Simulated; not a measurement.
# NiMn3N, a composed functional: a self-consistent calculation at fixed positions

Program: an electronic-structure code (development build), plane waves with its own PAW datasets. The cell matches entry 1009044 of the Crystallography Open Database, at 1.000 times its volume per atom.

## Input

Lengths are in Å, energies in eV and positions fractional. Keys for the starting density, mixing and convergence are left out.

```yaml
crystal:
  lattice:
    - [3.885846, 0.0, 0.0]
    - [0.0, 3.885846, 0.0]
    - [0.0, 0.0, 3.885846]
  atoms:
    - { symbol: Ni, position: [0.0, 0.0, 0.0], spin: 2.0 }
    - { symbol: Mn, position: [0.0, 0.5, 0.5], spin: 4.5 }
    - { symbol: Mn, position: [0.5, 0.0, 0.5], spin: -4.5 }
    - { symbol: Mn, position: [0.5, 0.5, 0.0], spin: -4.5 }
    - { symbol: "N", position: [0.5, 0.5, 0.5] }
kpoints:
  mp_grid: { grid: [3, 3, 3], shift: [0, 0, 0] }
magnetization:
  spin_polarized: true
scf:
  occupations: { method: fermi_dirac }
hamiltonian:
  pseudopotentials: { kind: paw }
  xc:
    exchange: hjs_pbesol
    correlation: pbesol
    exx: { coeff: 0.267, omega: 0.293 }
basis:
  ecutwfc: 420
```

## Result

The hybrid ran on the mesh above. Its free energy and density were then corrected to a 5×5×5 mesh, by adding the change that a PBEsol run showed between the two meshes.

- Free energy: -17826.2213 eV per cell, -3565.2443 eV per atom (its zero depends on the PAW datasets)
- Valence electrons: 68
- k-points at the start of the run: 6
- Spin: collinear
- Total spin moment of the cell: about -3.4 μB

Electrons near each atom are the smooth valence density's integral over a sphere (radii in Å: Ni 1.38, Mn 1.40, N 1.02). The spheres may overlap, only waves up to 11 Å⁻¹ are summed, and the values aren't ionic charges. The spin moments are the program's own, from other spheres that don't overlap.

| Atom | Electrons | Spin moment, μB |
|---|---|---|
| Ni 1 | 17.63 | 0.71 |
| Mn 2 | 14.87 | 3.31 |
| Mn 3 | 14.84 | -3.42 |
| Mn 4 | 14.84 | -3.42 |
| N 5 | 5.30 | 0.03 |

Long-wave Fourier components of the smooth valence density, as its integral over the cell times exp(-iG·r), in electrons:

| h k l | d, Å | Re | Im |
|---|---|---|---|
| 0 0 1 | 3.886 | -0.62 | 0.00 |
| 0 1 0 | 3.886 | -0.62 | 0.00 |
| 1 0 0 | 3.886 | -0.59 | 0.00 |
| 0 1 1 | 2.748 | 6.42 | 0.00 |
| 0 1 -1 | 2.748 | 6.42 | 0.00 |
| 1 0 1 | 2.748 | 6.38 | 0.00 |
| 1 0 -1 | 2.748 | 6.38 | 0.00 |
| 1 1 0 | 2.748 | 6.38 | 0.00 |
| 1 -1 0 | 2.748 | 6.38 | 0.00 |
| 1 1 1 | 2.244 | 33.9 | 0.00 |
| 1 1 -1 | 2.244 | 33.9 | 0.00 |
| 1 -1 1 | 2.244 | 33.9 | 0.00 |
| 1 -1 -1 | 2.244 | 33.9 | 0.00 |
| 0 0 2 | 1.943 | 34.2 | 0.00 |

This state isn't known to be the ground state.
